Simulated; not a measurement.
# Mn2As2ZnZr, a composed functional: a self-consistent calculation at fixed positions

Program: an electronic-structure code (development build), plane waves with its own PAW datasets. The cell is a crystal's, with a point defect. It was generated, and needn't be a real material.

## Input

Lengths are in Å, energies in eV and positions fractional. Keys for the starting density, mixing and convergence are left out.

```yaml
crystal:
  lattice:
    - [4.380642, 0.015983, -0.162135]
    - [-2.17648, 3.594651, 0.074398]
    - [-0.259953, -0.012348, 7.042536]
  atoms:
    - { symbol: Mn, position: [0.397945, 0.700311, 0.376938] }
    - { symbol: Mn, position: [0.664229, 0.349334, 0.622994] }
    - { symbol: As, position: [0.325303, 0.694884, 0.777666] }
    - { symbol: As, position: [0.678209, 0.360535, 0.213551] }
    - { symbol: Zn, position: [0.039115, 0.045939, 0.995368] }
    - { symbol: Zr, position: [0.05159, 0.06849, 0.460356] }
kpoints:
  mp_grid: { grid: [5, 5, 3], shift: [0.5, 0.0, 0.5] }
magnetization:
  spin_polarized: false
scf:
  occupations: { method: gaussian, width: 0.0106 }
  lower_state_search: "off"
hamiltonian:
  pseudopotentials: { kind: paw }
  xc: { exchange: slater, correlation: none }
basis:
  ecutwfc: 420
```

## Result

- Free energy: -24100.9505 eV per cell, -4016.8251 eV per atom (its zero depends on the PAW datasets)
- Energy extrapolated to zero smearing: -24100.9501 eV per cell
- Valence electrons: 84
- k-points at the start of the run: 38
- Spin: not polarised

Electrons near each atom are the smooth valence density's integral over a sphere (radii in Å: Mn 1.40, As 1.40, Zn 1.40, Zr 1.40). The spheres may overlap, only waves up to 11 Å⁻¹ are summed, and the values aren't ionic charges.

| Atom | Electrons |
|---|---|
| Mn 1 | 14.77 |
| Mn 2 | 14.49 |
| As 3 | 13.90 |
| As 4 | 13.98 |
| Zn 5 | 10.96 |
| Zr 6 | 10.39 |

Long-wave Fourier components of the smooth valence density, as its integral over the cell times exp(-iG·r), in electrons:

| h k l | d, Å | Re | Im |
|---|---|---|---|
| 0 0 1 | 7.028 | -13.4 | -2.09 |
| 1 0 0 | 3.750 | -9.53 | -1.49 |
| 1 -1 0 | 3.725 | -4.17 | -0.51 |
| 0 1 0 | 3.603 | -5.89 | -2.07 |
| 0 0 2 | 3.514 | -4.25 | 2.83 |
| 1 0 -1 | 3.401 | 3.93 | -2.26 |
| 1 -1 -1 | 3.378 | 8.49 | 3.45 |
| 1 0 1 | 3.222 | 17.9 | -0.93 |
| 1 -1 1 | 3.211 | 3.32 | -6.08 |
| 0 1 -1 | 3.210 | 12.3 | -0.86 |
| 0 1 1 | 3.202 | 2.72 | -1.33 |
| 1 0 -2 | 2.651 | -2.30 | -3.27 |
| 1 -1 -2 | 2.638 | 45.3 | -1.13 |
| 0 1 -2 | 2.519 | 39.5 | -12.0 |

This state isn't known to be the ground state.
